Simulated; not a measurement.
# Mo2Te2Co2, a composed functional: a self-consistent calculation at fixed positions

Program: an electronic-structure code (development build), plane waves with its own PAW datasets. The cell matches entry 1521136 of the Crystallography Open Database, at 1.035 times its volume per atom.

## Input

Lengths are in Å, energies in eV and positions fractional. Keys for the starting density, mixing and convergence are left out.

```yaml
crystal:
  lattice:
    - [5.30319, 0.0, 0.0]
    - [0.0, 5.109803, 0.0]
    - [0.0, 0.0, 8.94438]
  atoms:
    - { symbol: Mo, position: [0.0, 0.0, 0.5498], spin: 2.0 }
    - { symbol: Mo, position: [0.5, 0.5, 0.4502], spin: -2.0 }
    - { symbol: Te, position: [0.0, 0.0, 0.0127] }
    - { symbol: Te, position: [0.5, 0.5, 0.9873] }
    - { symbol: Co, position: [0.0, 0.5, 0.2725], spin: 3.0 }
    - { symbol: Co, position: [0.5, 0.0, 0.7275], spin: -3.0 }
kpoints:
  mp_grid: { grid: [2, 2, 1], shift: [0, 0, 0] }
magnetization:
  spin_polarized: true
scf:
  occupations: { method: fermi_dirac }
hamiltonian:
  pseudopotentials: { kind: paw }
  xc:
    exchange: pbe
    correlation: pbe
    exx: [{ coeff: 0.299, omega: 0.67 }, { coeff: 0.059 }]
basis:
  ecutwfc: 420
```

## Result

The hybrid ran on the mesh above. Its free energy and density were then corrected to a 4×4×2 mesh, by adding the change that a PBE run showed between the two meshes.

- Free energy: -34124.1280 eV per cell, -5687.3547 eV per atom (its zero depends on the PAW datasets)
- Valence electrons: 94
- k-points at the start of the run: 4
- Spin: collinear
- Total spin moment of the cell: about 0.0 μB

Electrons near each atom are the smooth valence density's integral over a sphere (radii in Å: Mo 1.40, Te 1.40, Co 1.39). The spheres may overlap, only waves up to 11 Å⁻¹ are summed, and the values aren't ionic charges. The spin moments are the program's own, from other spheres that don't overlap.

| Atom | Electrons | Spin moment, μB |
|---|---|---|
| Mo 1 | 12.10 | 3.79 |
| Mo 2 | 12.10 | -3.79 |
| Te 3 | 13.81 | -0.10 |
| Te 4 | 13.81 | 0.10 |
| Co 5 | 15.59 | 2.78 |
| Co 6 | 15.59 | -2.78 |

Long-wave Fourier components of the smooth valence density, as its integral over the cell times exp(-iG·r), in electrons:

| h k l | d, Å | Re | Im |
|---|---|---|---|
| 0 0 1 | 8.944 | 0.56 | 0.00 |
| 1 0 1 | 4.562 | 0.00 | -24.2 |
| 1 0 -1 | 4.562 | 0.00 | 24.2 |
| 0 0 2 | 4.472 | 13.3 | 0.00 |
| 0 1 1 | 4.437 | 0.00 | 32.9 |
| 0 1 -1 | 4.437 | 0.00 | -32.9 |
| 1 1 0 | 3.680 | 13.0 | 0.00 |
| 1 -1 0 | 3.680 | 13.0 | 0.00 |
| 1 0 2 | 3.419 | 0.00 | -5.93 |
| 1 0 -2 | 3.419 | 0.00 | 5.93 |
| 1 1 1 | 3.403 | 8.00 | 0.00 |
| 1 1 -1 | 3.403 | 8.00 | 0.00 |
| 1 -1 1 | 3.403 | 8.00 | 0.00 |
| 1 -1 -1 | 3.403 | 8.00 | 0.00 |

This state isn't known to be the ground state.
